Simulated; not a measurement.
# Se2Na2Cu2, PBE with spin-orbit coupling: a self-consistent calculation at fixed positions

Program: an electronic-structure code (development build), plane waves with its own PAW datasets. The cell is strained, with displaced atoms. It was generated, and needn't be a real material.

## Input

Lengths are in Å, energies in eV and positions fractional. Keys for the starting density, mixing and convergence are left out.

```yaml
crystal:
  lattice:
    - [4.163557, -0.05657, -0.002143]
    - [-0.05657, 4.169083, -0.044755]
    - [-0.003564, -0.074446, 6.889835]
  atoms:
    - { symbol: Se, position: [0.247022, 0.251566, 0.721359] }
    - { symbol: Se, position: [0.753913, 0.737243, 0.271454] }
    - { symbol: Na, position: [0.263111, 0.251133, 0.14993] }
    - { symbol: Na, position: [0.746943, 0.749626, 0.852771] }
    - { symbol: Cu, position: [0.732414, 0.241475, 0.495518] }
    - { symbol: Cu, position: [0.250813, 0.749855, 0.501055] }
kpoints:
  mp_grid: { grid: [4, 4, 3], shift: [0.5, 0.5, 0.5] }
magnetization:
  noncollinear: true
  spin_orbit: true
scf:
  occupations: { method: gaussian, width: 0.1511 }
hamiltonian:
  pseudopotentials: { kind: paw_fr }
  xc: pbe
basis:
  ecutwfc: 420
```

## Result

- Free energy: -27165.9817 eV per cell, -4527.6636 eV per atom (its zero depends on the PAW datasets)
- Energy extrapolated to zero smearing: -27165.9817 eV per cell
- Valence electrons: 88
- k-points at the start of the run: 24
- Spin: spinor wavefunctions, with every site's spin moment under 0.01 μB

Electrons near each atom are the smooth valence density's integral over a sphere (radii in Å: Se 1.40, Na 1.40, Cu 1.40). The spheres may overlap, only waves up to 11 Å⁻¹ are summed, and the values aren't ionic charges.

| Atom | Electrons |
|---|---|
| Se 1 | 15.11 |
| Se 2 | 15.11 |
| Na 3 | 8.30 |
| Na 4 | 8.29 |
| Cu 5 | 18.40 |
| Cu 6 | 18.40 |

Long-wave Fourier components of the smooth valence density, as the integral over the cell of the density times exp(-iG·r), in electrons:

| h k l | d, Å | Re | Im |
|---|---|---|---|
| 0 0 1 | 6.889 | -30.7 | -0.58 |
| 0 1 0 | 4.167 | -0.38 | -0.01 |
| 1 0 0 | 4.162 | -2.09 | -0.07 |
| 0 1 -1 | 3.600 | -12.7 | -0.24 |
| 1 0 -1 | 3.565 | -11.7 | 0.41 |
| 1 0 1 | 3.560 | 14.3 | 1.09 |
| 0 1 1 | 3.532 | 11.0 | 1.45 |
| 0 0 2 | 3.444 | 4.09 | -0.29 |
| 1 -1 0 | 2.986 | 5.84 | -1.96 |
| 1 1 0 | 2.906 | -5.84 | 2.05 |
| 1 -1 1 | 2.754 | 30.6 | 0.81 |
| 1 -1 -1 | 2.725 | 34.1 | 0.35 |
| 1 1 -1 | 2.693 | -32.1 | -1.67 |
| 0 1 -2 | 2.683 | 18.9 | 0.10 |

This state isn't known to be the ground state.
